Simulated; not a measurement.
# Ag4Y2In2, a composed functional: a self-consistent calculation at fixed positions

Program: an electronic-structure code (development build), plane waves with its own PAW datasets. The cell is strained, with displaced atoms. It was generated, and needn't be a real material.

## Input

Lengths are in Å, energies in eV and positions fractional. Keys for the starting density, mixing and convergence are left out.

```yaml
crystal:
  lattice:
    - [-3.510391, 0.042268, 3.517725]
    - [3.545004, 0.010662, 3.552339]
    - [-0.031606, 7.204852, 0.05293]
  atoms:
    - { symbol: Ag, position: [0.09052, 0.534595, 0.261251] }
    - { symbol: Ag, position: [0.504012, 0.014826, 0.734217] }
    - { symbol: Ag, position: [0.011171, 0.499433, 0.753062] }
    - { symbol: Ag, position: [0.455276, 0.000108, 0.258917] }
    - { symbol: "Y", position: [0.972942, 0.008796, 0.522472] }
    - { symbol: "Y", position: [0.533155, 0.523456, 0.989075] }
    - { symbol: In, position: [0.988931, 0.03636, 0.003555] }
    - { symbol: In, position: [0.478625, 0.470122, 0.495183] }
kpoints:
  mp_grid: { grid: [4, 4, 3], shift: [0.0, 0.0, 0.0] }
magnetization:
  spin_polarized: false
scf:
  occupations: { method: fermi_dirac }
  lower_state_search: "off"
hamiltonian:
  pseudopotentials: { kind: paw }
  xc: { exchange: { b88: 0.57, pbe: 0.43 }, correlation: pbe }
basis:
  ecutwfc: 420
```

## Result

- Free energy: -49337.0658 eV per cell, -6167.1332 eV per atom (its zero depends on the PAW datasets)
- Energy extrapolated to zero smearing: -49337.0105 eV per cell
- Valence electrons: 124
- k-points at the start of the run: 26
- Spin: not polarised

Electrons near each atom are the smooth valence density's integral over a sphere (radii in Å: Ag 1.40, Y 1.40, In 1.40). The spheres may overlap, only waves up to 11 Å⁻¹ are summed, and the values aren't ionic charges.

| Atom | Electrons |
|---|---|
| Ag 1 | 18.12 |
| Ag 2 | 18.12 |
| Ag 3 | 18.11 |
| Ag 4 | 18.07 |
| Y 5 | 8.86 |
| Y 6 | 8.82 |
| In 7 | 11.41 |
| In 8 | 11.50 |

Long-wave Fourier components of the smooth valence density, as the integral over the cell of the density times exp(-iG·r), in electrons:

| h k l | d, Å | Re | Im |
|---|---|---|---|
| 0 0 1 | 7.204 | -3.56 | 1.34 |
| 0 1 0 | 5.019 | 0.31 | -1.64 |
| 1 0 0 | 4.969 | -1.81 | -11.6 |
| 0 1 1 | 4.126 | 7.69 | 1.03 |
| 1 0 1 | 4.123 | -5.08 | 5.39 |
| 0 1 -1 | 4.110 | -1.45 | 0.87 |
| 1 0 -1 | 4.059 | 18.7 | 0.52 |
| 0 0 2 | 3.602 | -26.5 | 0.57 |
| 1 1 0 | 3.535 | -22.8 | 8.56 |
| 1 -1 0 | 3.527 | -25.7 | 4.10 |
| 1 1 1 | 3.192 | 5.78 | -10.4 |
| 1 -1 1 | 3.179 | 3.13 | 0.71 |
| 1 -1 -1 | 3.157 | 1.77 | 1.71 |
| 1 1 -1 | 3.155 | -0.89 | -3.35 |

This state isn't known to be the ground state.
